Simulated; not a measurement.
# Sn4Co4Ba4, PBE: a self-consistent calculation at fixed positions

Program: an electronic-structure code (development build), plane waves with its own PAW datasets. The cell is a known structure type with other elements put in, then strained and with its atoms displaced. It was generated, and needn't be a real material.

## Input

Lengths are in Å, energies in eV and positions fractional. Keys for the starting density, mixing and convergence are left out.

```yaml
crystal:
  lattice:
    - [7.641286, -0.004706, 0.003004]
    - [-0.002979, 4.832889, -0.006731]
    - [0.003149, -0.011148, 8.021022]
  atoms:
    - { symbol: Sn, position: [0.749267, 0.263529, 0.6144] }
    - { symbol: Sn, position: [0.721788, 0.766395, 0.100018] }
    - { symbol: Sn, position: [0.205429, 0.230358, 0.868078] }
    - { symbol: Sn, position: [0.242916, 0.771338, 0.383182] }
    - { symbol: Co, position: [0.146351, 0.2343, 0.568899] }
    - { symbol: Co, position: [0.359522, 0.749706, 0.062845] }
    - { symbol: Co, position: [0.643717, 0.219628, 0.924525] }
    - { symbol: Co, position: [0.848601, 0.773843, 0.455873] }
    - { symbol: Ba, position: [0.036892, 0.269787, 0.199114] }
    - { symbol: Ba, position: [0.501431, 0.740727, 0.654662] }
    - { symbol: Ba, position: [0.52404, 0.267484, 0.337369] }
    - { symbol: Ba, position: [0.980093, 0.760015, 0.839302] }
kpoints:
  mp_grid: { grid: [3, 4, 3], shift: [0.0, 0.5, 0.0] }
magnetization:
  spin_polarized: false
scf:
  occupations: { method: fermi_dirac }
  lower_state_search: "off"
hamiltonian:
  pseudopotentials: { kind: paw }
  xc: pbe
basis:
  ecutwfc: 420
```

## Result

- Free energy: -68394.2348 eV per cell, -5699.5196 eV per atom (its zero depends on the PAW datasets)
- Energy extrapolated to zero smearing: -68393.9565 eV per cell
- Valence electrons: 164
- k-points at the start of the run: 18
- Spin: not polarised

Electrons near each atom are the smooth valence density's integral over a sphere (radii in Å: Sn 1.40, Co 1.39, Ba 1.40). The spheres may overlap, only waves up to 11 Å⁻¹ are summed, and the values aren't ionic charges.

| Atom | Electrons |
|---|---|
| Sn 1 | 12.46 |
| Sn 2 | 12.35 |
| Sn 3 | 12.45 |
| Sn 4 | 12.40 |
| Co 5 | 16.39 |
| Co 6 | 16.21 |
| Co 7 | 16.26 |
| Co 8 | 16.25 |
| Ba 9 | 7.50 |
| Ba 10 | 7.55 |
| Ba 11 | 7.53 |
| Ba 12 | 7.57 |

Long-wave Fourier components of the smooth valence density, as its integral over the cell times exp(-iG·r), in electrons:

| h k l | d, Å | Re | Im |
|---|---|---|---|
| 0 0 1 | 8.021 | -3.07 | 4.25 |
| 1 0 0 | 7.641 | 0.49 | 1.27 |
| 1 0 1 | 5.535 | -24.6 | 3.44 |
| 1 0 -1 | 5.530 | -17.7 | -3.85 |
| 0 1 0 | 4.833 | 8.17 | 0.23 |
| 0 1 -1 | 4.145 | -29.3 | 1.20 |
| 0 1 1 | 4.134 | 31.1 | 3.76 |
| 1 -1 0 | 4.087 | 2.62 | 5.32 |
| 1 1 0 | 4.082 | -0.12 | -4.37 |
| 0 0 2 | 4.011 | 33.5 | -0.05 |
| 2 0 0 | 3.821 | -32.5 | -12.3 |
| 1 -1 1 | 3.646 | -13.0 | 8.10 |
| 1 1 -1 | 3.641 | 7.13 | 2.04 |
| 1 -1 -1 | 3.637 | -16.8 | 3.44 |

This state isn't known to be the ground state.
